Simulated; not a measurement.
# Sm3Pd3Ag3, PBE +U: a self-consistent calculation at fixed positions

Program: an electronic-structure code (development build), plane waves with its own PAW datasets. The cell is a known structure type with other elements put in, then strained and with its atoms displaced. It was generated, and needn't be a real material.

## Input

Lengths are in Å, energies in eV and positions fractional. Keys for the starting density, mixing and convergence are left out.

```yaml
crystal:
  lattice:
    - [3.785678, 6.586308, -0.039632]
    - [-3.823506, 6.608148, -0.016406]
    - [-0.011611, -0.016175, 3.800326]
  atoms:
    - { symbol: Sm, position: [0.604691, 0.386871, 0.470074], spin: -5.0 }
    - { symbol: Sm, position: [0.396862, 0.029691, 0.496087], spin: -5.0 }
    - { symbol: Sm, position: [0.99793, 0.609499, 0.474312], spin: -5.0 }
    - { symbol: Pd, position: [0.998307, 0.029514, 0.429225], spin: 1.0 }
    - { symbol: Pd, position: [0.327265, 0.369142, 0.026648], spin: 1.0 }
    - { symbol: Pd, position: [0.668336, 0.690929, 0.015956], spin: 1.0 }
    - { symbol: Ag, position: [0.258511, 0.76774, 0.969292], spin: 0.0 }
    - { symbol: Ag, position: [0.762842, 0.997353, 0.971262], spin: 0.0 }
    - { symbol: Ag, position: [0.031334, 0.252435, 0.998425], spin: 0.0 }
kpoints:
  mp_grid: { grid: [3, 3, 5], shift: [0.5, 0.5, 0.5] }
magnetization:
  spin_polarized: true
scf:
  occupations: { method: fermi_dirac, width: 0.1012 }
hamiltonian:
  pseudopotentials: { kind: paw }
  xc: pbe
  hubbard:
    projectors: all-electron-ortho-atomic
    sites: [{ species: Sm, l: f, u_eff: 2.57 }]
basis:
  ecutwfc: 420
```

## Result

- Free energy: -68426.1970 eV per cell, -7602.9108 eV per atom (its zero depends on the PAW datasets)
- Energy extrapolated to zero smearing: -68426.0632 eV per cell
- Valence electrons: 159
- k-points at the start of the run: 23
- Spin: collinear
- Total spin moment of the cell: about -17.5 μB

Electrons near each atom are the smooth valence density's integral over a sphere (radii in Å: Sm 1.40, Pd 1.40, Ag 1.40). The spheres may overlap, only waves up to 11 Å⁻¹ are summed, and the values aren't ionic charges. The spin moments are the program's own, from other spheres that don't overlap.

| Atom | Electrons | Spin moment, μB |
|---|---|---|
| Sm 1 | 13.81 | -5.55 |
| Sm 2 | 13.79 | -5.60 |
| Sm 3 | 13.81 | -5.56 |
| Pd 4 | 17.46 | 0.02 |
| Pd 5 | 17.41 | 0.04 |
| Pd 6 | 17.31 | 0.04 |
| Ag 7 | 18.11 | 0.00 |
| Ag 8 | 18.17 | 0.00 |
| Ag 9 | 18.22 | 0.00 |

Long-wave Fourier components of the smooth valence density, as its integral over the cell times exp(-iG·r), in electrons:

| h k l | d, Å | Re | Im |
|---|---|---|---|
| 0 1 0 | 6.608 | 10.5 | -2.35 |
| 1 1 0 | 6.597 | 5.57 | 0.64 |
| 1 0 0 | 6.575 | 10.1 | -3.17 |
| 1 2 0 | 3.817 | 13.0 | -3.22 |
| 1 -1 0 | 3.804 | 16.5 | 11.1 |
| 0 0 1 | 3.800 | 26.5 | -7.94 |
| 2 1 0 | 3.798 | 4.62 | -10.1 |
| 1 1 -1 | 3.305 | -4.75 | 1.27 |
| 0 2 0 | 3.304 | 0.51 | -0.10 |
| 1 0 -1 | 3.304 | -4.52 | 0.63 |
| 2 2 0 | 3.299 | 3.99 | 2.39 |
| 0 1 1 | 3.296 | -8.63 | 8.05 |
| 0 1 -1 | 3.293 | -0.48 | 4.85 |
| 2 0 0 | 3.288 | -0.80 | -1.48 |

This state isn't known to be the ground state. An open f shell has many self-consistent states, and a run often ends in a higher one.
